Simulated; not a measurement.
# Ru4Nd2, PBE: a self-consistent calculation at fixed positions

Program: an electronic-structure code (development build), plane waves with its own PAW datasets. The cell is a known structure type with other elements put in, then strained and with its atoms displaced. It was generated, and needn't be a real material.

## Input

Lengths are in Å, energies in eV and positions fractional. Keys for the starting density, mixing and convergence are left out.

```yaml
crystal:
  lattice:
    - [4.139983, 0.015133, 0.013495]
    - [0.015133, 4.115605, -0.051321]
    - [0.022117, -0.084109, 6.756148]
  atoms:
    - { symbol: Ru, position: [0.00233, 0.559453, 0.812163] }
    - { symbol: Ru, position: [0.474142, 0.997358, 0.179959] }
    - { symbol: Nd, position: [0.011011, 0.447469, 0.303816] }
    - { symbol: Nd, position: [0.518092, 0.952032, 0.688481] }
    - { symbol: Ru, position: [0.978691, 0.002626, 0.998499] }
    - { symbol: Ru, position: [0.522839, 0.444994, 0.969106] }
kpoints:
  mp_grid: { grid: [4, 5, 3], shift: [0.5, 0.5, 0.5] }
magnetization:
  spin_polarized: false
scf:
  occupations: { method: fermi_dirac }
  lower_state_search: "off"
hamiltonian:
  pseudopotentials: { kind: paw }
  xc: pbe
basis:
  ecutwfc: 420
```

## Result

- Free energy: -38171.6374 eV per cell, -6361.9396 eV per atom (its zero depends on the PAW datasets)
- Energy extrapolated to zero smearing: -38171.1517 eV per cell
- Valence electrons: 92
- k-points at the start of the run: 30
- Spin: not polarised

Electrons near each atom are the smooth valence density's integral over a sphere (radii in Å: Ru 1.40, Nd 1.40). The spheres may overlap, only waves up to 11 Å⁻¹ are summed, and the values aren't ionic charges.

| Atom | Electrons |
|---|---|
| Ru 1 | 15.84 |
| Ru 2 | 15.57 |
| Nd 3 | 11.70 |
| Nd 4 | 11.79 |
| Ru 5 | 15.91 |
| Ru 6 | 15.78 |

Long-wave Fourier components of the smooth valence density, as its integral over the cell times exp(-iG·r), in electrons:

| h k l | d, Å | Re | Im |
|---|---|---|---|
| 0 0 1 | 6.755 | 31.7 | 2.98 |
| 1 0 0 | 4.140 | 0.15 | 1.61 |
| 0 1 0 | 4.115 | 1.66 | 0.07 |
| 0 1 -1 | 3.554 | 8.79 | 5.04 |
| 1 0 1 | 3.540 | -3.05 | 5.39 |
| 1 0 -1 | 3.519 | 3.27 | -1.29 |
| 0 1 1 | 3.476 | -6.13 | -9.59 |
| 0 0 2 | 3.377 | -5.29 | 2.99 |
| 1 1 0 | 2.929 | -11.8 | 2.13 |
| 1 -1 0 | 2.908 | -12.0 | -2.77 |
| 1 1 -1 | 2.700 | 19.4 | 2.14 |
| 1 -1 1 | 2.692 | 15.4 | -4.02 |
| 1 1 1 | 2.675 | 8.87 | 6.18 |
| 1 -1 -1 | 2.649 | 10.3 | -7.74 |

This state isn't known to be the ground state.
